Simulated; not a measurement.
# Ge2Rb2C6, r2SCAN: a self-consistent calculation at fixed positions

Program: an electronic-structure code (development build), plane waves with its own PAW datasets. The cell is disordered. It was generated, and needn't be a real material.

## Input

Lengths are in Å, energies in eV and positions fractional. Keys for the starting density, mixing and convergence are left out.

```yaml
crystal:
  lattice:
    - [5.453985, -0.549174, -0.526534]
    - [-0.217641, 5.140804, 0.288295]
    - [0.029996, -0.253601, 7.065469]
  atoms:
    - { symbol: Ge, position: [0.601588, 0.158133, 0.414562] }
    - { symbol: Ge, position: [0.803805, 0.46474, 0.853254] }
    - { symbol: Rb, position: [0.229379, 0.701274, 0.180609] }
    - { symbol: Rb, position: [0.129618, 0.015792, 0.665335] }
    - { symbol: C, position: [0.901284, 0.485056, 0.539131] }
    - { symbol: C, position: [0.761255, 0.967457, 0.166776] }
    - { symbol: C, position: [0.644619, 0.860709, 0.819816] }
    - { symbol: C, position: [0.638778, 0.726408, 0.499746] }
    - { symbol: C, position: [0.52715, 0.135079, 0.978559] }
    - { symbol: C, position: [0.379204, 0.550653, 0.76182] }
kpoints:
  mp_grid: { grid: [4, 4, 3], shift: [0.0, 0.0, 0.0] }
magnetization:
  spin_polarized: false
scf:
  occupations: { method: fermi_dirac }
  lower_state_search: "off"
hamiltonian:
  pseudopotentials: { kind: paw }
  xc: r2scan
basis:
  ecutwfc: 500
```

## Result

- Free energy: -16647.3168 eV per cell, -1664.7317 eV per atom (its zero depends on the PAW datasets)
- Energy extrapolated to zero smearing: -16647.2175 eV per cell
- Valence electrons: 70
- k-points at the start of the run: 26
- Spin: not polarised

Electrons near each atom are the smooth valence density's integral over a sphere (radii in Å: Ge 1.40, Rb 1.40, C 1.06). The spheres may overlap, only waves up to 11 Å⁻¹ are summed, and the values aren't ionic charges.

| Atom | Electrons |
|---|---|
| Ge 1 | 12.66 |
| Ge 2 | 12.65 |
| Rb 3 | 7.49 |
| Rb 4 | 7.51 |
| C 5 | 3.26 |
| C 6 | 3.15 |
| C 7 | 3.23 |
| C 8 | 3.17 |
| C 9 | 3.22 |
| C 10 | 3.12 |

Long-wave Fourier components of the smooth valence density, as its integral over the cell times exp(-iG·r), in electrons:

| h k l | d, Å | Re | Im |
|---|---|---|---|
| 0 0 1 | 7.043 | -3.92 | 8.46 |
| 1 0 0 | 5.427 | -7.12 | 15.7 |
| 0 1 0 | 5.098 | 0.05 | -2.37 |
| 1 0 -1 | 4.489 | 8.68 | -7.55 |
| 0 1 1 | 4.144 | -7.53 | -3.68 |
| 1 0 1 | 4.131 | -0.36 | 5.81 |
| 0 1 -1 | 4.115 | -8.66 | 15.0 |
| 1 -1 0 | 4.019 | -17.0 | -9.53 |
| 1 -1 -1 | 3.599 | -7.27 | -8.22 |
| 0 0 2 | 3.521 | -1.54 | 10.6 |
| 1 1 0 | 3.472 | 1.09 | 0.76 |
| 1 -1 1 | 3.391 | 6.61 | 8.67 |
| 1 1 -1 | 3.178 | -18.4 | -2.40 |
| 1 0 -2 | 3.077 | 12.6 | 16.9 |

This state isn't known to be the ground state.
